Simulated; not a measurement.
# Ba2Al4Pt8, r2SCAN: a self-consistent calculation at fixed positions

Program: an electronic-structure code (development build), plane waves with its own PAW datasets. The cell is a known structure type with other elements put in, at an estimated volume. It was generated, and needn't be a real material.

## Input

Lengths are in Å, energies in eV and positions fractional. Keys for the starting density, mixing and convergence are left out.

```yaml
crystal:
  lattice:
    - [2.8983, 5.019997, 0.0]
    - [-2.8983, 5.019997, 0.0]
    - [0.0, 0.0, 9.761176]
  atoms:
    - { symbol: Ba, position: [0.0, 0.0, 0.25] }
    - { symbol: Ba, position: [0.0, 0.0, 0.75] }
    - { symbol: Al, position: [0.3333, 0.3334, 0.051] }
    - { symbol: Al, position: [0.6666, 0.6667, 0.551] }
    - { symbol: Al, position: [0.3333, 0.3334, 0.449] }
    - { symbol: Al, position: [0.6667, 0.6667, 0.949] }
    - { symbol: Pt, position: [0.3333, 0.3334, 0.25] }
    - { symbol: Pt, position: [0.6666, 0.6667, 0.75] }
    - { symbol: Pt, position: [0.343, 0.657, 0.0] }
    - { symbol: Pt, position: [0.343, 0.0, 0.5] }
    - { symbol: Pt, position: [0.0, 0.343, 0.0] }
    - { symbol: Pt, position: [0.657, 0.343, 0.5] }
    - { symbol: Pt, position: [0.657, 0.0, 0.0] }
    - { symbol: Pt, position: [0.0, 0.657, 0.5] }
kpoints:
  mp_grid: { grid: [4, 4, 2], shift: [0.0, 0.0, 0.0] }
magnetization:
  spin_polarized: false
scf:
  occupations: { method: methfessel_paxton, width: 0.2092 }
  lower_state_search: "off"
hamiltonian:
  pseudopotentials: { kind: paw }
  xc: r2scan
basis:
  ecutwfc: 500
```

## Result

- Free energy: -114363.7884 eV per cell, -8168.8420 eV per atom (its zero depends on the PAW datasets)
- Energy extrapolated to zero smearing: -114363.7897 eV per cell
- Valence electrons: 176
- k-points at the start of the run: 20
- Spin: not polarised

Electrons near each atom are the smooth valence density's integral over a sphere (radii in Å: Ba 1.40, Al 1.40, Pt 1.40). The spheres may overlap, only waves up to 11 Å⁻¹ are summed, and the values aren't ionic charges.

| Atom | Electrons |
|---|---|
| Ba 1 | 7.43 |
| Ba 2 | 7.43 |
| Al 3 | 6.52 |
| Al 4 | 6.52 |
| Al 5 | 6.52 |
| Al 6 | 6.52 |
| Pt 7 | 17.56 |
| Pt 8 | 17.56 |
| Pt 9 | 17.53 |
| Pt 10 | 17.53 |
| Pt 11 | 17.53 |
| Pt 12 | 17.53 |
| Pt 13 | 17.53 |
| Pt 14 | 17.53 |

Long-wave Fourier components of the smooth valence density, as its integral over the cell times exp(-iG·r), in electrons:

| h k l | d, Å | Re | Im |
|---|---|---|---|
| 0 1 0 | 5.020 | -8.74 | 0.01 |
| 1 0 0 | 5.020 | -8.74 | -0.01 |
| 1 1 0 | 5.020 | -8.73 | 0.00 |
| 0 0 2 | 4.881 | 51.8 | 0.00 |
| 0 1 1 | 4.464 | -26.3 | 0.01 |
| 0 1 -1 | 4.464 | 26.3 | -0.01 |
| 1 0 1 | 4.464 | -26.3 | -0.01 |
| 1 0 -1 | 4.464 | 26.3 | 0.01 |
| 1 1 1 | 4.464 | 26.3 | 0.00 |
| 1 1 -1 | 4.464 | -26.3 | 0.00 |
| 0 1 2 | 3.499 | -0.50 | 0.00 |
| 0 1 -2 | 3.499 | -0.50 | 0.00 |
| 1 0 2 | 3.499 | -0.50 | 0.00 |
| 1 0 -2 | 3.499 | -0.50 | 0.00 |

This state isn't known to be the ground state.
